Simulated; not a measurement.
# Cd3Se3, r2SCAN: a self-consistent calculation at fixed positions

Program: an electronic-structure code (development build), plane waves with its own PAW datasets. The cell is a slab in vacuum. It was generated, and needn't be a real material.

## Input

Lengths are in Å, energies in eV and positions fractional. Keys for the starting density, mixing and convergence are left out.

```yaml
crystal:
  lattice:
    - [4.234848, 0.0, 0.0]
    - [2.122147, -3.689652, 0.0]
    - [0.0, 0.0, 24.88425845]
  atoms:
    - { symbol: Cd, position: [0.113766, 0.122973, 0.34158141] }
    - { symbol: Cd, position: [0.468142, 0.451099, 0.48870143] }
    - { symbol: Cd, position: [0.785514, 0.792548, 0.62148391] }
    - { symbol: Se, position: [0.467106, 0.459468, 0.3779288] }
    - { symbol: Se, position: [0.817724, 0.771994, 0.51863053] }
    - { symbol: Se, position: [0.13594, 0.110811, 0.65841859] }
kpoints:
  mp_grid: { grid: [5, 5, 1], shift: [0.0, 0.0, 0.0] }
magnetization:
  spin_polarized: false
scf:
  occupations: { method: fermi_dirac }
  lower_state_search: "off"
hamiltonian:
  pseudopotentials: { kind: paw }
  xc: r2scan
efield:
  axis: 3
  dipole_correction: true
basis:
  ecutwfc: 500
```

## Result

- Free energy: -41241.5686 eV per cell, -6873.5948 eV per atom (its zero depends on the PAW datasets)
- Energy extrapolated to zero smearing: -41241.5304 eV per cell
- Valence electrons: 108
- k-points at the start of the run: 13
- Spin: not polarised

Electrons near each atom are the smooth valence density's integral over a sphere (radii in Å: Cd 1.40, Se 1.40). The spheres may overlap, only waves up to 11 Å⁻¹ are summed, and the values aren't ionic charges.

| Atom | Electrons |
|---|---|
| Cd 1 | 18.70 |
| Cd 2 | 18.80 |
| Cd 3 | 18.81 |
| Se 4 | 15.11 |
| Se 5 | 15.22 |
| Se 6 | 15.01 |

Long-wave Fourier components of the smooth valence density, as its integral over the cell times exp(-iG·r), in electrons:

| h k l | d, Å | Re | Im |
|---|---|---|---|
| 0 0 1 | 24.884 | -80.8 | -0.12 |
| 0 0 2 | 12.442 | 21.5 | -1.20 |
| 0 0 3 | 8.295 | 23.4 | 3.47 |
| 0 0 4 | 6.221 | -23.8 | -4.59 |
| 0 0 5 | 4.977 | -11.5 | 3.05 |
| 0 0 6 | 4.147 | 48.3 | 0.32 |
| 0 1 0 | 3.690 | -0.37 | 0.68 |
| 1 1 0 | 3.675 | 1.98 | -0.83 |
| 1 0 0 | 3.671 | 1.05 | 1.25 |
| 0 1 1 | 3.650 | -8.79 | 5.26 |
| 0 1 -1 | 3.650 | 23.3 | -16.8 |
| 1 1 1 | 3.636 | -5.54 | -27.7 |
| 1 1 -1 | 3.636 | 1.69 | 11.7 |
| 1 0 1 | 3.632 | -8.52 | 2.98 |

This state isn't known to be the ground state.
